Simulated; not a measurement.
# Pt6Cs2P, PBE: a self-consistent calculation at fixed positions

Program: an electronic-structure code (development build), plane waves with its own PAW datasets. The cell is a known structure type with other elements put in, then strained and with its atoms displaced. It was generated, and needn't be a real material.

## Input

Lengths are in Å, energies in eV and positions fractional. Keys for the starting density, mixing and convergence are left out.

```yaml
crystal:
  lattice:
    - [0.018413, 4.680303, 4.670905]
    - [4.684832, -0.003951, 4.693268]
    - [4.686582, 4.704416, -0.0057]
  atoms:
    - { symbol: Pt, position: [0.740688, 0.246934, 0.262706] }
    - { symbol: Pt, position: [0.242983, 0.749833, 0.253469] }
    - { symbol: Pt, position: [0.253834, 0.752105, 0.742096] }
    - { symbol: Pt, position: [0.749731, 0.253132, 0.757685] }
    - { symbol: Pt, position: [0.246745, 0.249976, 0.753746] }
    - { symbol: Pt, position: [0.758944, 0.740493, 0.243091] }
    - { symbol: Cs, position: [0.246819, 0.257113, 0.241326] }
    - { symbol: Cs, position: [0.750576, 0.748196, 0.755304] }
    - { symbol: P, position: [0.992869, 0.00124, 0.00129] }
kpoints:
  mp_grid: { grid: [4, 4, 4], shift: [0.5, 0.5, 0.0] }
magnetization:
  spin_polarized: false
scf:
  occupations: { method: fermi_dirac }
  lower_state_search: "off"
hamiltonian:
  pseudopotentials: { kind: paw }
  xc: pbe
basis:
  ecutwfc: 420
```

## Result

- Free energy: -87231.8798 eV per cell, -9692.4311 eV per atom (its zero depends on the PAW datasets)
- Energy extrapolated to zero smearing: -87231.8214 eV per cell
- Valence electrons: 131
- k-points at the start of the run: 32
- Spin: not polarised

Electrons near each atom are the smooth valence density's integral over a sphere (radii in Å: Pt 1.40, Cs 1.40, P 1.39). The spheres may overlap, only waves up to 11 Å⁻¹ are summed, and the values aren't ionic charges.

| Atom | Electrons |
|---|---|
| Pt 1 | 16.75 |
| Pt 2 | 16.76 |
| Pt 3 | 16.75 |
| Pt 4 | 16.80 |
| Pt 5 | 16.76 |
| Pt 6 | 16.78 |
| Cs 7 | 6.76 |
| Cs 8 | 6.76 |
| P 9 | 5.47 |

Long-wave Fourier components of the smooth valence density, as its integral over the cell times exp(-iG·r), in electrons:

| h k l | d, Å | Re | Im |
|---|---|---|---|
| 0 0 1 | 5.422 | 3.61 | 0.00 |
| 0 1 0 | 5.420 | 2.54 | -0.04 |
| 1 1 1 | 5.413 | 3.66 | 0.05 |
| 1 0 0 | 5.385 | 4.30 | 0.13 |
| 1 0 1 | 4.694 | 21.0 | 0.10 |
| 1 1 0 | 4.685 | 20.9 | 0.84 |
| 0 1 1 | 4.676 | 20.9 | 0.23 |
| 0 1 -1 | 3.326 | -14.6 | -0.86 |
| 1 1 2 | 3.320 | -14.4 | 2.47 |
| 1 2 1 | 3.316 | -14.5 | -2.20 |
| 2 1 1 | 3.306 | -14.5 | 0.64 |
| 1 -1 0 | 3.306 | -14.6 | -1.92 |
| 1 0 -1 | 3.304 | -14.3 | 1.36 |
| 1 0 2 | 2.836 | -1.27 | 0.10 |

This state isn't known to be the ground state.
